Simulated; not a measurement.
# SeGa, PBE: a self-consistent calculation at fixed positions

Program: an electronic-structure code (development build), plane waves with its own PAW datasets. The system is an isolated atom, molecule or cluster in a periodic box.

## Input

Lengths are in Å, energies in eV and positions fractional. Keys for the starting density, mixing and convergence are left out.

```yaml
crystal:
  lattice:
    - [8.110826, 0.0, 0.0]
    - [0.0, 9.53737, 0.0]
    - [0.0, 0.0, 8.29114]
  atoms:
    - { symbol: Se, position: [0.887881, 0.441688, 0.370034] }
    - { symbol: Ga, position: [0.744972, 0.637173, 0.45505] }
kpoints:
  mp_grid: { grid: [1, 1, 1], shift: [0.0, 0.0, 0.0] }
magnetization:
  spin_polarized: false
scf:
  occupations: { method: fermi_dirac }
  lower_state_search: "off"
hamiltonian:
  pseudopotentials: { kind: paw }
  xc: pbe
basis:
  ecutwfc: 420
```

## Result

- Free energy: -9250.2878 eV per cell, -4625.1439 eV per atom (its zero depends on the PAW datasets)
- Energy extrapolated to zero smearing: -9250.1637 eV per cell
- Valence electrons: 29
- k-points at the start of the run: 1
- Spin: not polarised

Electrons near each atom are the smooth valence density's integral over a sphere (radii in Å: Se 1.40, Ga 1.40). The spheres may overlap, only waves up to 11 Å⁻¹ are summed, and the values aren't ionic charges.

| Atom | Electrons |
|---|---|
| Se 1 | 14.81 |
| Ga 2 | 11.70 |

Long-wave Fourier components of the smooth valence density, as its integral over the cell times exp(-iG·r), in electrons:

| h k l | d, Å | Re | Im |
|---|---|---|---|
| 0 1 0 | 9.537 | -22.4 | 3.72 |
| 0 0 1 | 8.291 | -22.0 | -14.4 |
| 1 0 0 | 8.111 | 11.2 | 21.8 |
| 0 1 1 | 6.257 | 15.2 | 7.17 |
| 0 1 -1 | 6.257 | 17.8 | -16.9 |
| 1 1 0 | 6.179 | -15.5 | -20.5 |
| 1 -1 0 | 6.179 | -4.80 | -12.1 |
| 1 0 1 | 5.798 | 2.83 | -25.1 |
| 1 0 -1 | 5.798 | -17.0 | -9.46 |
| 1 1 1 | 4.954 | 1.51 | 22.4 |
| 1 1 -1 | 4.954 | 23.1 | 8.31 |
| 1 -1 1 | 4.954 | -4.63 | 16.7 |
| 1 -1 -1 | 4.954 | 6.03 | 2.64 |
| 0 2 0 | 4.769 | 8.49 | -1.64 |

This state isn't known to be the ground state.
